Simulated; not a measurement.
# Au4Ge2Sr4, PBE: a self-consistent calculation at fixed positions

Program: an electronic-structure code (development build), plane waves with its own PAW datasets. The cell is a known structure type with other elements put in, then strained and with its atoms displaced. It was generated, and needn't be a real material.

## Input

Lengths are in Å, energies in eV and positions fractional. Keys for the starting density, mixing and convergence are left out.

```yaml
crystal:
  lattice:
    - [5.058356, 3.025299, 0.024719]
    - [5.026976, -2.971507, -0.002216]
    - [1.840388, -0.026444, -7.914366]
  atoms:
    - { symbol: Au, position: [0.265373, 0.994591, 0.004236] }
    - { symbol: Au, position: [0.992663, 0.73636, 0.510993] }
    - { symbol: Au, position: [0.731457, 0.000211, 0.996818] }
    - { symbol: Au, position: [0.006979, 0.254356, 0.496985] }
    - { symbol: Ge, position: [0.130985, 0.874245, 0.748927] }
    - { symbol: Ge, position: [0.865428, 0.134828, 0.239104] }
    - { symbol: Sr, position: [0.484856, 0.204953, 0.657989] }
    - { symbol: Sr, position: [0.787436, 0.50417, 0.858272] }
    - { symbol: Sr, position: [0.511387, 0.787706, 0.351641] }
    - { symbol: Sr, position: [0.204147, 0.501094, 0.14534] }
kpoints:
  mp_grid: { grid: [4, 4, 3], shift: [0.5, 0.0, 0.5] }
magnetization:
  spin_polarized: false
scf:
  occupations: { method: fermi_dirac }
  lower_state_search: "off"
hamiltonian:
  pseudopotentials: { kind: paw }
  xc: pbe
basis:
  ecutwfc: 420
```

## Result

- Free energy: -75370.0166 eV per cell, -7537.0017 eV per atom (its zero depends on the PAW datasets)
- Energy extrapolated to zero smearing: -75369.9389 eV per cell
- Valence electrons: 144
- k-points at the start of the run: 24
- Spin: not polarised

Electrons near each atom are the smooth valence density's integral over a sphere (radii in Å: Au 1.40, Ge 1.40, Sr 1.40). The spheres may overlap, only waves up to 11 Å⁻¹ are summed, and the values aren't ionic charges.

| Atom | Electrons |
|---|---|
| Au 1 | 18.01 |
| Au 2 | 17.94 |
| Au 3 | 18.00 |
| Au 4 | 17.96 |
| Ge 5 | 12.98 |
| Ge 6 | 12.94 |
| Sr 7 | 8.10 |
| Sr 8 | 8.09 |
| Sr 9 | 8.08 |
| Sr 10 | 8.08 |

Long-wave Fourier components of the smooth valence density, as its integral over the cell times exp(-iG·r), in electrons:

| h k l | d, Å | Re | Im |
|---|---|---|---|
| 0 0 1 | 7.918 | 1.69 | 0.97 |
| 1 0 0 | 5.147 | 34.1 | 0.13 |
| 0 1 0 | 5.091 | 35.8 | 0.33 |
| 1 1 0 | 4.914 | 9.28 | -0.80 |
| 1 1 1 | 4.671 | -0.44 | -0.11 |
| 1 0 1 | 4.550 | -16.2 | 1.30 |
| 0 1 1 | 4.546 | 14.6 | 0.43 |
| 1 0 -1 | 4.114 | -30.0 | 0.35 |
| 0 1 -1 | 4.059 | 29.5 | -0.97 |
| 0 0 2 | 3.959 | 27.7 | -2.97 |
| 1 1 -1 | 3.810 | 3.09 | 0.66 |
| 1 1 2 | 3.489 | -3.20 | -1.69 |
| 0 1 2 | 3.332 | 3.31 | -0.15 |
| 1 0 2 | 3.319 | 1.10 | -2.53 |

This state isn't known to be the ground state.
